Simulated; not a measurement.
# Pb3La, a composed functional: a self-consistent calculation at fixed positions

Program: an electronic-structure code (development build), plane waves with its own PAW datasets. The cell is a known structure type with other elements put in, then strained and with its atoms displaced. It was generated, and needn't be a real material.

## Input

Lengths are in Å, energies in eV and positions fractional. Keys for the starting density, mixing and convergence are left out.

```yaml
crystal:
  lattice:
    - [4.867615, 0.000736, -0.002984]
    - [0.000736, 4.862663, 0.001838]
    - [-0.002984, 0.001838, 4.867698]
  atoms:
    - { symbol: Pb, position: [0.983426, 0.568377, 0.563558] }
    - { symbol: Pb, position: [0.55062, 0.961803, 0.483985] }
    - { symbol: Pb, position: [0.408522, 0.509751, 0.036805] }
    - { symbol: La, position: [0.951774, 0.054465, 0.972415] }
kpoints:
  mp_grid: { grid: [4, 4, 4], shift: [0.0, 0.0, 0.0] }
magnetization:
  spin_polarized: false
scf:
  occupations: { method: fermi_dirac }
  lower_state_search: "off"
hamiltonian:
  pseudopotentials: { kind: paw }
  xc:
    exchange: { pbe: { weight: 1.0, kappa: 0.96, mu: 0.2715 } }
    correlation: lyp
basis:
  ecutwfc: 420
```

## Result

- Free energy: -42253.9780 eV per cell, -10563.4945 eV per atom (its zero depends on the PAW datasets)
- Energy extrapolated to zero smearing: -42253.9345 eV per cell
- Valence electrons: 53
- k-points at the start of the run: 36
- Spin: not polarised

Electrons near each atom are the smooth valence density's integral over a sphere (radii in Å: Pb 1.40, La 1.40). The spheres may overlap, only waves up to 11 Å⁻¹ are summed, and the values aren't ionic charges.

| Atom | Electrons |
|---|---|
| Pb 1 | 12.22 |
| Pb 2 | 12.19 |
| Pb 3 | 12.15 |
| La 4 | 8.34 |

Long-wave Fourier components of the smooth valence density, as its integral over the cell times exp(-iG·r), in electrons:

| h k l | d, Å | Re | Im |
|---|---|---|---|
| 0 0 1 | 4.868 | -3.08 | 1.89 |
| 1 0 0 | 4.868 | -1.69 | 0.79 |
| 0 1 0 | 4.863 | -3.31 | 5.26 |
| 1 0 -1 | 3.444 | -0.75 | -13.2 |
| 0 1 1 | 3.442 | -5.65 | -7.47 |
| 1 1 0 | 3.441 | -4.33 | 7.44 |
| 1 0 1 | 3.440 | -3.55 | 0.07 |
| 1 -1 0 | 3.440 | -3.86 | 8.23 |
| 0 1 -1 | 3.439 | -4.08 | -5.33 |
| 1 -1 -1 | 2.811 | 17.3 | 8.25 |
| 1 1 -1 | 2.810 | 22.4 | 3.25 |
| 1 1 1 | 2.809 | 22.4 | -2.04 |
| 1 -1 1 | 2.807 | 22.0 | 3.20 |
| 0 0 2 | 2.434 | 17.3 | -4.73 |

This state isn't known to be the ground state.
